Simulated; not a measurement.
# Cl2O2Sc2, PBE: a self-consistent calculation at fixed positions

Program: an electronic-structure code (development build), plane waves with its own PAW datasets. The cell is a known structure type with other elements put in, at an estimated volume. It was generated, and needn't be a real material.

## Input

Lengths are in Å, energies in eV and positions fractional. Keys for the starting density, mixing and convergence are left out.

```yaml
crystal:
  lattice:
    - [3.422208, 0.0, 0.0]
    - [0.0, 3.811417, 0.0]
    - [0.0, 0.0, 8.385638]
  atoms:
    - { symbol: Cl, position: [0.25, 0.25, 0.16758] }
    - { symbol: Cl, position: [0.75, 0.75, 0.83242] }
    - { symbol: O, position: [0.75, 0.75, 0.4679] }
    - { symbol: O, position: [0.25, 0.25, 0.5321] }
    - { symbol: Sc, position: [0.75, 0.25, 0.39341] }
    - { symbol: Sc, position: [0.25, 0.75, 0.60659] }
kpoints:
  mp_grid: { grid: [5, 5, 2], shift: [0.0, 0.0, 0.0] }
magnetization:
  spin_polarized: false
scf:
  occupations: { method: fermi_dirac }
  lower_state_search: "off"
hamiltonian:
  pseudopotentials: { kind: paw }
  xc: pbe
basis:
  ecutwfc: 420
```

## Result

- Free energy: -7577.9673 eV per cell, -1262.9946 eV per atom (its zero depends on the PAW datasets)
- Energy extrapolated to zero smearing: -7577.9673 eV per cell
- Valence electrons: 48
- k-points at the start of the run: 18
- Spin: not polarised

Electrons near each atom are the smooth valence density's integral over a sphere (radii in Å: Cl 1.28, O 0.95, Sc 1.40). The spheres may overlap, only waves up to 11 Å⁻¹ are summed, and the values aren't ionic charges.

| Atom | Electrons |
|---|---|
| Cl 1 | 6.23 |
| Cl 2 | 6.23 |
| O 3 | 5.83 |
| O 4 | 5.83 |
| Sc 5 | 10.16 |
| Sc 6 | 10.16 |

Long-wave Fourier components of the smooth valence density, as its integral over the cell times exp(-iG·r), in electrons:

| h k l | d, Å | Re | Im |
|---|---|---|---|
| 0 0 1 | 8.386 | -20.6 | 0.00 |
| 0 0 2 | 4.193 | 8.22 | 0.00 |
| 0 1 1 | 3.470 | -14.1 | 0.00 |
| 0 1 -1 | 3.470 | 14.1 | 0.00 |
| 1 0 1 | 3.168 | 3.32 | 0.00 |
| 1 0 -1 | 3.168 | -3.32 | 0.00 |
| 0 1 2 | 2.820 | 2.87 | 0.00 |
| 0 1 -2 | 2.820 | -2.87 | 0.00 |
| 0 0 3 | 2.795 | -8.52 | 0.00 |
| 1 0 2 | 2.651 | -19.2 | 0.00 |
| 1 0 -2 | 2.651 | 19.2 | 0.00 |
| 1 1 0 | 2.546 | -2.52 | 0.00 |
| 1 -1 0 | 2.546 | 2.52 | 0.00 |
| 1 1 1 | 2.437 | -2.88 | 0.00 |

This state isn't known to be the ground state.
